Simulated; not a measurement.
# TiSiNi2S4, r2SCAN: a self-consistent calculation at fixed positions

Program: an electronic-structure code (development build), plane waves with its own PAW datasets. The cell is a known structure type with other elements put in, at an estimated volume. It was generated, and needn't be a real material.

## Input

Lengths are in Å, energies in eV and positions fractional. Keys for the starting density, mixing and convergence are left out.

```yaml
crystal:
  lattice:
    - [0.0, 5.30609539, 0.0]
    - [5.30609539, 0.0, 0.0]
    - [2.65304719, 2.65304719, -5.19885265]
  atoms:
    - { symbol: Ti, position: [0.0, 0.0, 0.0] }
    - { symbol: Si, position: [0.5, 0.5, 0.0] }
    - { symbol: Ni, position: [0.75, 0.25, 0.5] }
    - { symbol: Ni, position: [0.25, 0.75, 0.5] }
    - { symbol: S, position: [0.3931, 0.3931, 0.7534] }
    - { symbol: S, position: [0.6069, 0.1465, 0.2466] }
    - { symbol: S, position: [0.8535, 0.8535, 0.7534] }
    - { symbol: S, position: [0.1465, 0.6069, 0.2466] }
kpoints:
  mp_grid: { grid: [4, 4, 4], shift: [0.0, 0.0, 0.5] }
magnetization:
  spin_polarized: true
scf:
  occupations: { method: fermi_dirac }
hamiltonian:
  pseudopotentials: { kind: paw }
  xc: r2scan
basis:
  ecutwfc: 500
```

## Result

- Free energy: -18462.7321 eV per cell, -2307.8415 eV per atom (its zero depends on the PAW datasets)
- Energy extrapolated to zero smearing: -18462.6624 eV per cell
- Valence electrons: 76
- k-points at the start of the run: 11
- Spin: collinear
- Total spin moment of the cell: about 0.0 μB

Electrons near each atom are the smooth valence density's integral over a sphere (radii in Å: Ti 1.40, Si 1.40, Ni 1.38, S 1.32). The spheres may overlap, only waves up to 11 Å⁻¹ are summed, and the values aren't ionic charges. The spin moments are the program's own, from other spheres that don't overlap.

| Atom | Electrons | Spin moment, μB |
|---|---|---|
| Ti 1 | 10.97 | -0.99 |
| Si 2 | 4.02 | -0.03 |
| Ni 3 | 17.70 | 0.66 |
| Ni 4 | 17.70 | 0.66 |
| S 5 | 5.61 | 0.04 |
| S 6 | 5.61 | 0.04 |
| S 7 | 5.61 | 0.04 |
| S 8 | 5.61 | 0.04 |

Long-wave Fourier components of the smooth valence density, as its integral over the cell times exp(-iG·r), in electrons:

| h k l | d, Å | Re | Im |
|---|---|---|---|
| 0 0 1 | 5.199 | -19.8 | 0.00 |
| 0 1 0 | 4.726 | 5.67 | 0.00 |
| 1 0 0 | 4.726 | 5.67 | 0.00 |
| 0 1 1 | 4.726 | 5.67 | 0.00 |
| 1 0 1 | 4.726 | 5.67 | 0.00 |
| 1 -1 0 | 3.752 | -19.6 | 0.00 |
| 1 1 1 | 3.752 | -19.6 | 0.00 |
| 1 1 0 | 3.042 | 35.8 | 10.6 |
| 1 1 2 | 3.042 | 35.8 | -10.6 |
| 1 -1 1 | 3.042 | 35.8 | 10.6 |
| 1 -1 -1 | 3.042 | 35.8 | -10.6 |
| 0 1 -1 | 2.902 | 7.10 | 0.00 |
| 1 0 -1 | 2.902 | 7.10 | 0.00 |
| 0 1 2 | 2.902 | 7.10 | 0.00 |

This state isn't known to be the ground state.
